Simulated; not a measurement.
# Te6Ga6, PBE: a self-consistent calculation at fixed positions

Program: an electronic-structure code (development build), plane waves with its own PAW datasets. The cell is strained, with displaced atoms. It was generated, and needn't be a real material.

## Input

Lengths are in Å, energies in eV and positions fractional. Keys for the starting density, mixing and convergence are left out.

```yaml
crystal:
  lattice:
    - [-0.007511, 4.108222, 0.010412]
    - [8.725852, -2.070143, -0.020537]
    - [-2.596131, -0.021058, -10.167691]
  atoms:
    - { symbol: Te, position: [0.50397, 0.94211, 0.183133] }
    - { symbol: Te, position: [0.541177, 0.080756, 0.840464] }
    - { symbol: Te, position: [0.103358, 0.289497, 0.552664] }
    - { symbol: Te, position: [0.835115, 0.666672, 0.44193] }
    - { symbol: Ga, position: [0.72545, 0.508188, 0.208769] }
    - { symbol: Ga, position: [0.235494, 0.480531, 0.804151] }
    - { symbol: Ga, position: [0.421382, 0.869297, 0.420672] }
    - { symbol: Ga, position: [0.605335, 0.131383, 0.576946] }
    - { symbol: Te, position: [0.202549, 0.333155, 0.179577] }
    - { symbol: Te, position: [0.911519, 0.694902, 0.812394] }
    - { symbol: Ga, position: [0.826918, 0.705618, 0.082163] }
    - { symbol: Ga, position: [0.133196, 0.276955, 0.911196] }
kpoints:
  mp_grid: { grid: [5, 2, 2], shift: [0.0, 0.5, 0.0] }
magnetization:
  spin_polarized: false
scf:
  occupations: { method: fermi_dirac }
  lower_state_search: "off"
hamiltonian:
  pseudopotentials: { kind: paw }
  xc: pbe
basis:
  ecutwfc: 420
```

## Result

- Free energy: -64579.9493 eV per cell, -5381.6624 eV per atom (its zero depends on the PAW datasets)
- Energy extrapolated to zero smearing: -64579.9480 eV per cell
- Valence electrons: 174
- k-points at the start of the run: 10
- Spin: not polarised

Electrons near each atom are the smooth valence density's integral over a sphere (radii in Å: Te 1.40, Ga 1.40). The spheres may overlap, only waves up to 11 Å⁻¹ are summed, and the values aren't ionic charges.

| Atom | Electrons |
|---|---|
| Te 1 | 14.06 |
| Te 2 | 14.13 |
| Te 3 | 14.28 |
| Te 4 | 14.17 |
| Ga 5 | 12.37 |
| Ga 6 | 12.03 |
| Ga 7 | 11.95 |
| Ga 8 | 12.23 |
| Te 9 | 14.25 |
| Te 10 | 14.09 |
| Ga 11 | 11.86 |
| Ga 12 | 12.09 |

Long-wave Fourier components of the smooth valence density, as the integral over the cell of the density times exp(-iG·r), in electrons:

| h k l | d, Å | Re | Im |
|---|---|---|---|
| 0 0 1 | 10.172 | 4.93 | -1.29 |
| 0 1 0 | 8.455 | -9.79 | -3.51 |
| 0 1 -1 | 7.466 | -26.8 | -3.01 |
| 0 1 1 | 5.835 | 8.83 | 1.82 |
| 0 0 2 | 5.086 | -6.99 | 3.98 |
| 0 1 -2 | 4.926 | 27.7 | -2.86 |
| 0 2 -1 | 4.296 | -20.8 | 11.0 |
| 0 2 0 | 4.227 | -16.1 | -4.74 |
| 1 -1 0 | 3.996 | -5.14 | 2.10 |
| 1 0 0 | 3.988 | -0.58 | 4.06 |
| 0 1 2 | 3.950 | -3.54 | -1.82 |
| 1 0 -1 | 3.795 | -5.19 | -15.9 |
| 1 -1 1 | 3.789 | 6.85 | -8.05 |
| 0 2 -2 | 3.733 | -45.5 | -7.13 |

This state isn't known to be the ground state.
